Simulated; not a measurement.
# Cu2S4FeSn, LDA: a self-consistent calculation at fixed positions

Program: an electronic-structure code (development build), plane waves with its own PAW datasets. The cell is a crystal's, with a point defect. It was generated, and needn't be a real material. It carries a charge of +1 e.

## Input

Lengths are in Å, energies in eV and positions fractional. Keys for the starting density, mixing and convergence are left out.

```yaml
crystal:
  lattice:
    - [-0.044873, 5.448689, 0.05612]
    - [5.372134, -0.044873, -0.031118]
    - [2.69434, 2.646526, -5.26096]
  atoms:
    - { symbol: Cu, position: [0.7377, 0.243181, 0.508822] }
    - { symbol: S, position: [0.258213, 0.757027, 0.497299] }
    - { symbol: Fe, position: [0.997079, 0.996731, 0.997469] }
    - { symbol: Sn, position: [0.491318, 0.496977, 0.002662] }
    - { symbol: S, position: [0.14607, 0.133836, 0.246531] }
    - { symbol: Cu, position: [0.868708, 0.383326, 0.741741] }
    - { symbol: S, position: [0.614005, 0.620566, 0.234132] }
    - { symbol: S, position: [0.384752, 0.870348, 0.752684] }
kpoints:
  mp_grid: { grid: [4, 4, 4], shift: [0.5, 0.0, 0.0] }
magnetization:
  spin_polarized: true
  magnetic_field: -91.62
scf:
  occupations: { method: fermi_dirac }
hamiltonian:
  pseudopotentials: { kind: paw }
  xc: lda
total_charge: 1
basis:
  ecutwfc: 420
```

## Result

- Free energy: -26893.3582 eV per cell, -3361.6698 eV per atom (its zero depends on the PAW datasets)
- Energy extrapolated to zero smearing: -26893.2639 eV per cell
- Valence electrons: 91
- k-points at the start of the run: 32
- Spin: collinear
- Total spin moment of the cell: about -3.1 μB

Electrons near each atom are the smooth valence density's integral over a sphere (radii in Å: Cu 1.40, S 1.32, Fe 1.40, Sn 1.40). The spheres may overlap, only waves up to 11 Å⁻¹ are summed, and the values aren't ionic charges. The spin moments are the program's own, from other spheres that don't overlap.

| Atom | Electrons | Spin moment, μB |
|---|---|---|
| Cu 1 | 18.56 | -0.01 |
| S 2 | 5.20 | 0.05 |
| Fe 3 | 15.29 | -2.88 |
| Sn 4 | 12.89 | 0.00 |
| S 5 | 5.47 | -0.01 |
| Cu 6 | 18.67 | -0.07 |
| S 7 | 5.48 | -0.01 |
| S 8 | 5.46 | -0.01 |

Long-wave Fourier components of the smooth valence density, as the integral over the cell of the density times exp(-iG·r), in electrons:

| h k l | d, Å | Re | Im |
|---|---|---|---|
| 0 0 1 | 5.272 | 3.50 | 13.7 |
| 1 0 0 | 4.881 | 8.94 | 21.4 |
| 0 1 1 | 4.808 | 11.3 | 4.64 |
| 1 0 1 | 4.799 | -7.78 | -4.21 |
| 0 1 0 | 4.764 | -6.13 | -21.1 |
| 1 -1 0 | 3.856 | -9.34 | -1.53 |
| 1 1 1 | 3.794 | 15.4 | 0.84 |
| 1 -1 -1 | 3.147 | 37.5 | 24.5 |
| 1 1 0 | 3.089 | 36.5 | -20.2 |
| 1 -1 1 | 3.079 | 39.2 | -22.7 |
| 1 1 2 | 3.070 | 35.4 | 23.7 |
| 1 0 -1 | 2.982 | 14.0 | -21.2 |
| 0 1 2 | 2.957 | 10.6 | -1.88 |
| 1 0 2 | 2.926 | -2.48 | 3.03 |

This state isn't known to be the ground state.
